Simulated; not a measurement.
# Th2Br8, PBE: a self-consistent calculation at fixed positions

Program: an electronic-structure code (development build), plane waves with its own PAW datasets. The cell is strained, with displaced atoms. It was generated, and needn't be a real material.

## Input

Lengths are in Å, energies in eV and positions fractional. Keys for the starting density, mixing and convergence are left out.

```yaml
crystal:
  lattice:
    - [-4.526847, 4.506003, 3.97034]
    - [4.466101, -4.49393, 3.888201]
    - [4.508142, 4.475225, -3.956723]
  atoms:
    - { symbol: Th, position: [0.985749, 0.99119, 0.985947] }
    - { symbol: Th, position: [0.789624, 0.275324, 0.525052] }
    - { symbol: Br, position: [0.189602, 0.929252, 0.287654] }
    - { symbol: Br, position: [0.669041, 0.903698, 0.208617] }
    - { symbol: Br, position: [0.652498, 0.955266, 0.748714] }
    - { symbol: Br, position: [0.659334, 0.450969, 0.75633] }
    - { symbol: Br, position: [0.540609, 0.30362, 0.198209] }
    - { symbol: Br, position: [0.092992, 0.809022, 0.737333] }
    - { symbol: Br, position: [0.126028, 0.335458, 0.780389] }
    - { symbol: Br, position: [0.067277, 0.319406, 0.2878] }
kpoints:
  mp_grid: { grid: [3, 3, 3], shift: [0.5, 0.5, 0.5] }
magnetization:
  spin_polarized: false
scf:
  occupations: { method: fermi_dirac, width: 0.0156 }
  lower_state_search: "off"
hamiltonian:
  pseudopotentials: { kind: paw }
  xc: pbe
basis:
  ecutwfc: 420
```

## Result

- Free energy: -48745.1370 eV per cell, -4874.5137 eV per atom (its zero depends on the PAW datasets)
- Energy extrapolated to zero smearing: -48745.1370 eV per cell
- Valence electrons: 80
- k-points at the start of the run: 14
- Spin: not polarised

Electrons near each atom are the smooth valence density's integral over a sphere (radii in Å: Th 1.40, Br 1.40). The spheres may overlap, only waves up to 11 Å⁻¹ are summed, and the values aren't ionic charges.

| Atom | Electrons |
|---|---|
| Th 1 | 8.92 |
| Th 2 | 8.81 |
| Br 3 | 6.20 |
| Br 4 | 6.23 |
| Br 5 | 6.30 |
| Br 6 | 6.25 |
| Br 7 | 6.16 |
| Br 8 | 6.28 |
| Br 9 | 6.31 |
| Br 10 | 6.33 |

Long-wave Fourier components of the smooth valence density, as its integral over the cell times exp(-iG·r), in electrons:

| h k l | d, Å | Re | Im |
|---|---|---|---|
| 1 -1 0 | 6.361 | 0.48 | 0.81 |
| 0 0 1 | 6.335 | 1.55 | 2.63 |
| 1 0 -1 | 5.957 | 7.50 | -8.50 |
| 1 0 0 | 5.923 | 12.0 | 10.1 |
| 0 1 -1 | 5.905 | 12.4 | 12.7 |
| 0 1 0 | 5.867 | 11.8 | -12.4 |
| 1 -1 1 | 4.491 | 14.2 | -0.77 |
| 1 -1 -1 | 4.487 | 13.9 | 1.41 |
| 1 1 -1 | 3.929 | 0.83 | 3.41 |
| 2 -1 -1 | 3.601 | 1.64 | 0.70 |
| 2 -1 0 | 3.595 | -0.58 | -0.74 |
| 1 0 -2 | 3.588 | -1.31 | -1.79 |
| 0 1 -2 | 3.577 | 1.54 | -2.38 |
| 1 -2 1 | 3.567 | 1.81 | 0.12 |

This state isn't known to be the ground state.
